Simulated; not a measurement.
# CuCl2Ca2O2, r2SCAN with spin-orbit coupling: a self-consistent calculation at fixed positions

Program: an electronic-structure code (development build), plane waves with its own PAW datasets. The cell is strained, with displaced atoms. It was generated, and needn't be a real material.

## Input

Lengths are in Å, energies in eV and positions fractional. Keys for the starting density, mixing and convergence are left out.

```yaml
crystal:
  lattice:
    - [0.012147, 3.978117, 0.003163]
    - [3.883353, 0.012147, -0.007783]
    - [1.962874, 1.988987, -7.458934]
  atoms:
    - { symbol: Cu, position: [0.484518, 0.514951, 0.992324], spin: 1, spin_axis: [0.24643, 0.24971, -0.93644] }
    - { symbol: Cl, position: [0.344571, 0.312906, 0.338896] }
    - { symbol: Cl, position: [0.710538, 0.687861, 0.637895] }
    - { symbol: Ca, position: [0.120658, 0.122092, 0.783545] }
    - { symbol: Ca, position: [0.888631, 0.886643, 0.205742] }
    - { symbol: O, position: [0.504763, 0.992988, 0.999123] }
    - { symbol: O, position: [0.028908, 0.51716, 0.004143] }
kpoints:
  mp_grid: { grid: [5, 5, 3], shift: [0.5, 0.0, 0.0] }
magnetization:
  noncollinear: true
  spin_orbit: true
scf:
  occupations: { method: fermi_dirac }
hamiltonian:
  pseudopotentials: { kind: paw_fr }
  xc: r2scan
basis:
  ecutwfc: 500
```

## Result

- Free energy: -13585.7433 eV per cell, -1940.8205 eV per atom (its zero depends on the PAW datasets)
- Energy extrapolated to zero smearing: -13585.7281 eV per cell
- Valence electrons: 65
- k-points at the start of the run: 75
- Spin: spinor wavefunctions, with every site's spin moment under 0.01 μB

Electrons near each atom are the smooth valence density's integral over a sphere (radii in Å: Cu 1.40, Cl 1.28, Ca 1.40, O 0.95). The spheres may overlap, only waves up to 11 Å⁻¹ are summed, and the values aren't ionic charges.

| Atom | Electrons |
|---|---|
| Cu 1 | 19.33 |
| Cl 2 | 6.30 |
| Cl 3 | 6.28 |
| Ca 4 | 8.38 |
| Ca 5 | 8.44 |
| O 6 | 5.71 |
| O 7 | 5.73 |

Long-wave Fourier components of the smooth valence density, as the integral over the cell of the density times exp(-iG·r), in electrons:

| h k l | d, Å | Re | Im |
|---|---|---|---|
| 0 0 1 | 7.457 | 26.5 | 0.32 |
| 1 0 0 | 3.845 | -9.69 | -1.93 |
| 1 0 1 | 3.842 | -9.38 | -2.72 |
| 0 1 1 | 3.762 | -9.49 | 1.39 |
| 0 1 0 | 3.754 | -9.44 | 2.00 |
| 0 0 2 | 3.728 | 11.6 | 0.15 |
| 1 0 -1 | 3.108 | -12.9 | -2.71 |
| 1 0 2 | 3.103 | -11.0 | -4.22 |
| 0 1 2 | 3.066 | -11.1 | 1.83 |
| 0 1 -1 | 3.054 | -12.7 | 2.45 |
| 1 1 1 | 2.787 | 22.2 | 1.11 |
| 1 -1 0 | 2.770 | 21.7 | 2.21 |
| 1 1 2 | 2.612 | 6.54 | 2.75 |
| 1 1 0 | 2.610 | 2.75 | 1.79 |

This state isn't known to be the ground state.
